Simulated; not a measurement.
# Dy4Bi2Ge4, a composed functional: a self-consistent calculation at fixed positions

Program: an electronic-structure code (development build), plane waves with its own PAW datasets. The cell is a known structure type with other elements put in, at an estimated volume. It was generated, and needn't be a real material.

## Input

Lengths are in Å, energies in eV and positions fractional. Keys for the starting density, mixing and convergence are left out.

```yaml
crystal:
  lattice:
    - [7.538056, 0.0, 0.0]
    - [0.0, 7.538056, 0.0]
    - [0.0, 0.0, 4.307667]
  atoms:
    - { symbol: Dy, position: [0.17813, 0.67813, 0.5] }
    - { symbol: Dy, position: [0.32187, 0.17813, 0.5] }
    - { symbol: Dy, position: [0.82187, 0.32187, 0.5] }
    - { symbol: Dy, position: [0.67813, 0.82187, 0.5] }
    - { symbol: Bi, position: [0.0, 0.0, 0.0] }
    - { symbol: Bi, position: [0.5, 0.5, 0.0] }
    - { symbol: Ge, position: [0.37847, 0.87847, 0.0] }
    - { symbol: Ge, position: [0.12153, 0.37847, 0.0] }
    - { symbol: Ge, position: [0.62153, 0.12153, 0.0] }
    - { symbol: Ge, position: [0.87847, 0.62153, 0.0] }
kpoints:
  mp_grid: { grid: [3, 3, 4], shift: [0.5, 0.5, 0.0] }
magnetization:
  spin_polarized: false
scf:
  occupations: { method: fermi_dirac }
hamiltonian:
  pseudopotentials: { kind: paw }
  xc: { exchange: r2scan, correlation: pbe }
basis:
  ecutwfc: 500
```

## Result

- Free energy: -84482.8759 eV per cell, -8448.2876 eV per atom (its zero depends on the PAW datasets)
- Energy extrapolated to zero smearing: -84482.2478 eV per cell
- Valence electrons: 166
- k-points at the start of the run: 19 (the crystal's symmetry wasn't imposed)
- Spin: not polarised

Electrons near each atom are the smooth valence density's integral over a sphere (radii in Å: Dy 1.40, Bi 1.40, Ge 1.40). The spheres may overlap, only waves up to 11 Å⁻¹ are summed, and the values aren't ionic charges.

| Atom | Electrons |
|---|---|
| Dy 1 | 17.81 |
| Dy 2 | 17.81 |
| Dy 3 | 17.81 |
| Dy 4 | 17.81 |
| Bi 5 | 12.88 |
| Bi 6 | 12.88 |
| Ge 7 | 13.08 |
| Ge 8 | 13.08 |
| Ge 9 | 13.08 |
| Ge 10 | 13.08 |

Long-wave Fourier components of the smooth valence density, as its integral over the cell times exp(-iG·r), in electrons:

| h k l | d, Å | Re | Im |
|---|---|---|---|
| 1 1 0 | 5.330 | -14.6 | 0.00 |
| 1 -1 0 | 5.330 | -14.6 | 0.00 |
| 0 0 1 | 4.308 | 5.44 | 0.00 |
| 0 2 0 | 3.769 | -14.5 | 0.00 |
| 2 0 0 | 3.769 | -14.5 | 0.00 |
| 1 2 0 | 3.371 | -9.62 | 0.00 |
| 1 -2 0 | 3.371 | 9.62 | 0.00 |
| 2 1 0 | 3.371 | 9.62 | 0.00 |
| 2 -1 0 | 3.371 | -9.62 | 0.00 |
| 1 1 1 | 3.350 | 6.56 | 0.00 |
| 1 1 -1 | 3.350 | 6.56 | 0.00 |
| 1 -1 1 | 3.350 | 6.56 | 0.00 |
| 1 -1 -1 | 3.350 | 6.56 | 0.00 |
| 0 2 1 | 2.837 | 46.4 | 0.01 |

This state isn't known to be the ground state.
